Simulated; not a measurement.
# Gd2Mn2O6, r2SCAN: a self-consistent calculation at fixed positions

Program: an electronic-structure code (development build), plane waves with its own PAW datasets. The cell is a known structure type with other elements put in, at an estimated volume. It was generated, and needn't be a real material.

## Input

Lengths are in Å, energies in eV and positions fractional. Keys for the starting density, mixing and convergence are left out.

```yaml
crystal:
  lattice:
    - [1.847944, 3.200745, 0.0]
    - [-3.695899, 0.0, 0.0]
    - [0.0, 0.0, 11.55926]
  atoms:
    - { symbol: Gd, position: [0.0, 0.0, 0.0] }
    - { symbol: Gd, position: [0.0, 0.0, 0.5] }
    - { symbol: Mn, position: [0.66667, 0.33334, 0.25] }
    - { symbol: Mn, position: [0.33333, 0.66667, 0.75] }
    - { symbol: O, position: [0.0, 0.0, 0.25] }
    - { symbol: O, position: [0.0, 0.0, 0.75] }
    - { symbol: O, position: [0.66667, 0.33334, 0.08707] }
    - { symbol: O, position: [0.33333, 0.66667, 0.58707] }
    - { symbol: O, position: [0.66667, 0.33334, 0.41293] }
    - { symbol: O, position: [0.33334, 0.66667, 0.91293] }
kpoints:
  mp_grid: { grid: [6, 6, 2], shift: [0.0, 0.0, 0.0] }
magnetization:
  spin_polarized: false
scf:
  occupations: { method: fermi_dirac, width: 0.0192 }
  lower_state_search: standard
hamiltonian:
  pseudopotentials: { kind: paw }
  xc: r2scan
basis:
  ecutwfc: 500
```

## Result

- Free energy: -29901.4044 eV per cell, -2990.1404 eV per atom (its zero depends on the PAW datasets)
- Energy extrapolated to zero smearing: -29901.3856 eV per cell
- Valence electrons: 102
- k-points at the start of the run: 40 (the crystal's symmetry wasn't imposed)
- Spin: not polarised

Electrons near each atom are the smooth valence density's integral over a sphere (radii in Å: Gd 1.40, Mn 1.40, O 0.95). The spheres may overlap, only waves up to 11 Å⁻¹ are summed, and the values aren't ionic charges.

| Atom | Electrons |
|---|---|
| Gd 1 | 15.82 |
| Gd 2 | 15.82 |
| Mn 3 | 14.76 |
| Mn 4 | 14.76 |
| O 5 | 5.56 |
| O 6 | 5.56 |
| O 7 | 5.73 |
| O 8 | 5.73 |
| O 9 | 5.73 |
| O 10 | 5.73 |

Long-wave Fourier components of the smooth valence density, as its integral over the cell times exp(-iG·r), in electrons:

| h k l | d, Å | Re | Im |
|---|---|---|---|
| 0 0 2 | 5.780 | 2.78 | 0.00 |
| 0 1 0 | 3.201 | 11.4 | 0.00 |
| 1 0 0 | 3.201 | 11.4 | 0.00 |
| 1 -1 0 | 3.201 | 11.4 | 0.00 |
| 0 1 1 | 3.085 | -26.5 | 0.00 |
| 0 1 -1 | 3.085 | 26.5 | 0.00 |
| 1 0 1 | 3.085 | 26.5 | 0.00 |
| 1 0 -1 | 3.085 | -26.5 | 0.00 |
| 1 -1 1 | 3.085 | -26.5 | 0.00 |
| 1 -1 -1 | 3.085 | 26.5 | 0.00 |
| 0 0 4 | 2.890 | 38.8 | 0.00 |
| 0 1 2 | 2.800 | 17.1 | 0.00 |
| 0 1 -2 | 2.800 | 17.1 | 0.00 |
| 1 0 2 | 2.800 | 17.1 | 0.00 |

A later search on this cell and these settings reached a state 1.9 meV per atom lower, so the state above isn't the ground state.
